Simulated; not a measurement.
# O6Ba2SbBi, a composed functional: a self-consistent calculation at fixed positions

Program: an electronic-structure code (development build), plane waves with its own PAW datasets. The cell is a slab in vacuum. It was generated, and needn't be a real material.

## Input

Lengths are in Å, energies in eV and positions fractional. Keys for the starting density, mixing and convergence are left out.

```yaml
crystal:
  lattice:
    - [5.873805, 0.0, 0.0]
    - [-0.01735, 8.31995, 0.0]
    - [0.0, 0.0, 19.01099882]
  atoms:
    - { symbol: O, position: [0.616115, 0.405194, 0.52238768] }
    - { symbol: O, position: [0.887971, 0.155956, 0.47852119] }
    - { symbol: O, position: [0.149722, 0.852217, 0.53685606] }
    - { symbol: O, position: [0.648677, 0.872055, 0.5528904] }
    - { symbol: O, position: [0.882033, 0.609462, 0.4471096] }
    - { symbol: O, position: [0.093434, 0.41741, 0.53290988] }
    - { symbol: Ba, position: [0.360826, 0.134039, 0.45872476] }
    - { symbol: Ba, position: [0.360409, 0.610665, 0.4641183] }
    - { symbol: Sb, position: [0.858116, 0.37782, 0.46897772] }
    - { symbol: Bi, position: [0.867688, 0.88119, 0.45723375] }
kpoints:
  mp_grid: { grid: [3, 2, 1], shift: [0.0, 0.0, 0.0] }
magnetization:
  spin_polarized: false
scf:
  occupations: { method: gaussian, width: 0.1514 }
  lower_state_search: "off"
hamiltonian:
  pseudopotentials: { kind: paw }
  xc: { exchange: r2scan, correlation: pbesol }
efield:
  axis: 3
  dipole_correction: true
  amplitude: 0.112
basis:
  ecutwfc: 500
```

## Result

- Free energy: -34297.6953 eV per cell, -3429.7695 eV per atom (its zero depends on the PAW datasets)
- Energy extrapolated to zero smearing: -34297.6573 eV per cell
- Valence electrons: 86
- k-points at the start of the run: 4
- Spin: not polarised

Electrons near each atom are the smooth valence density's integral over a sphere (radii in Å: O 0.95, Ba 1.40, Sb 1.40, Bi 1.40). The spheres may overlap, only waves up to 11 Å⁻¹ are summed, and the values aren't ionic charges.

| Atom | Electrons |
|---|---|
| O 1 | 5.81 |
| O 2 | 5.75 |
| O 3 | 5.43 |
| O 4 | 5.37 |
| O 5 | 5.70 |
| O 6 | 5.69 |
| Ba 7 | 7.29 |
| Ba 8 | 7.38 |
| Sb 9 | 14.42 |
| Bi 10 | 12.74 |

Long-wave Fourier components of the smooth valence density, as its integral over the cell times exp(-iG·r), in electrons:

| h k l | d, Å | Re | Im |
|---|---|---|---|
| 0 0 1 | 19.011 | -82.2 | -8.34 |
| 0 0 2 | 9.505 | 71.5 | 15.0 |
| 0 1 0 | 8.320 | -4.57 | 0.56 |
| 0 1 1 | 7.622 | 4.09 | 0.78 |
| 0 1 -1 | 7.622 | 5.24 | -0.82 |
| 0 0 3 | 6.337 | -56.3 | -18.8 |
| 0 1 2 | 6.261 | -3.73 | -2.92 |
| 0 1 -2 | 6.261 | -6.07 | -0.03 |
| 1 0 0 | 5.874 | 16.3 | 16.3 |
| 1 0 1 | 5.612 | -12.5 | -19.1 |
| 1 0 -1 | 5.612 | -19.1 | -12.0 |
| 0 1 3 | 5.041 | 3.36 | 5.38 |
| 0 1 -3 | 5.041 | 6.92 | 1.77 |
| 1 0 2 | 4.997 | 7.86 | 20.3 |

This state isn't known to be the ground state.
